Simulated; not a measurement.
# O6RhNa2H5, r2SCAN: a self-consistent calculation at fixed positions

Program: an electronic-structure code (development build), plane waves with its own PAW datasets. The cell is a crystal's, with a point defect. It was generated, and needn't be a real material.

## Input

Lengths are in Å, energies in eV and positions fractional. Keys for the starting density, mixing and convergence are left out.

```yaml
crystal:
  lattice:
    - [2.876116, 5.047672, 0.057213]
    - [-2.841461, 5.027663, -0.012851]
    - [0.057135, 0.020886, 4.66979]
  atoms:
    - { symbol: O, position: [0.321106, 0.725047, 0.232111] }
    - { symbol: O, position: [0.981898, 0.297375, 0.231694] }
    - { symbol: O, position: [0.752816, 0.953371, 0.246459] }
    - { symbol: O, position: [0.694047, 0.279117, 0.736141] }
    - { symbol: O, position: [0.029321, 0.688247, 0.745962] }
    - { symbol: O, position: [0.271864, 0.029422, 0.74732] }
    - { symbol: Rh, position: [0.014426, 0.992484, 0.991301] }
    - { symbol: Na, position: [0.343871, 0.329435, 0.999844] }
    - { symbol: Na, position: [0.667017, 0.689238, 0.001837] }
    - { symbol: H, position: [0.348851, 0.774789, 0.40775] }
    - { symbol: H, position: [0.796727, 0.849653, 0.384814] }
    - { symbol: H, position: [0.672824, 0.177523, 0.603815] }
    - { symbol: H, position: [0.124495, 0.65496, 0.599601] }
    - { symbol: H, position: [0.206175, 0.139214, 0.603864] }
kpoints:
  mp_grid: { grid: [4, 4, 4], shift: [0.0, 0.5, 0.0] }
magnetization:
  spin_polarized: false
scf:
  occupations: { method: fermi_dirac }
  lower_state_search: "off"
hamiltonian:
  pseudopotentials: { kind: paw }
  xc: r2scan
total_charge: -2
basis:
  ecutwfc: 500
```

## Result

- Free energy: -12872.2686 eV per cell, -919.4478 eV per atom (its zero depends on the PAW datasets)
- Energy extrapolated to zero smearing: -12872.2686 eV per cell
- Valence electrons: 78
- k-points at the start of the run: 32
- Spin: not polarised

Electrons near each atom are the smooth valence density's integral over a sphere (radii in Å: O 0.95, Rh 1.40, Na 1.40, H 0.66). The spheres may overlap, only waves up to 11 Å⁻¹ are summed, and the values aren't ionic charges.

| Atom | Electrons |
|---|---|
| O 1 | 5.99 |
| O 2 | 5.66 |
| O 3 | 6.08 |
| O 4 | 5.95 |
| O 5 | 6.08 |
| O 6 | 6.05 |
| Rh 7 | 16.84 |
| Na 8 | 8.56 |
| Na 9 | 8.62 |
| H 10 | 1.23 |
| H 11 | 1.51 |
| H 12 | 1.27 |
| H 13 | 1.53 |
| H 14 | 1.36 |

Long-wave Fourier components of the smooth valence density, as its integral over the cell times exp(-iG·r), in electrons:

| h k l | d, Å | Re | Im |
|---|---|---|---|
| 1 1 0 | 5.037 | 11.2 | 0.22 |
| 1 0 0 | 4.986 | 12.1 | -1.51 |
| 0 1 0 | 4.957 | 13.3 | 2.01 |
| 0 0 1 | 4.669 | 26.9 | 1.02 |
| 1 0 1 | 3.452 | 7.30 | -0.59 |
| 1 1 1 | 3.439 | 0.92 | -0.31 |
| 0 1 -1 | 3.428 | 1.29 | 0.68 |
| 1 1 -1 | 3.409 | 6.61 | -1.53 |
| 0 1 1 | 3.370 | 8.49 | 0.99 |
| 1 0 -1 | 3.365 | 1.55 | -1.69 |
| 2 1 0 | 2.904 | 7.71 | -1.31 |
| 1 2 0 | 2.887 | 10.7 | -2.53 |
| 1 -1 0 | 2.858 | 12.4 | -0.66 |
| 2 2 0 | 2.519 | -3.61 | -0.40 |

This state isn't known to be the ground state.
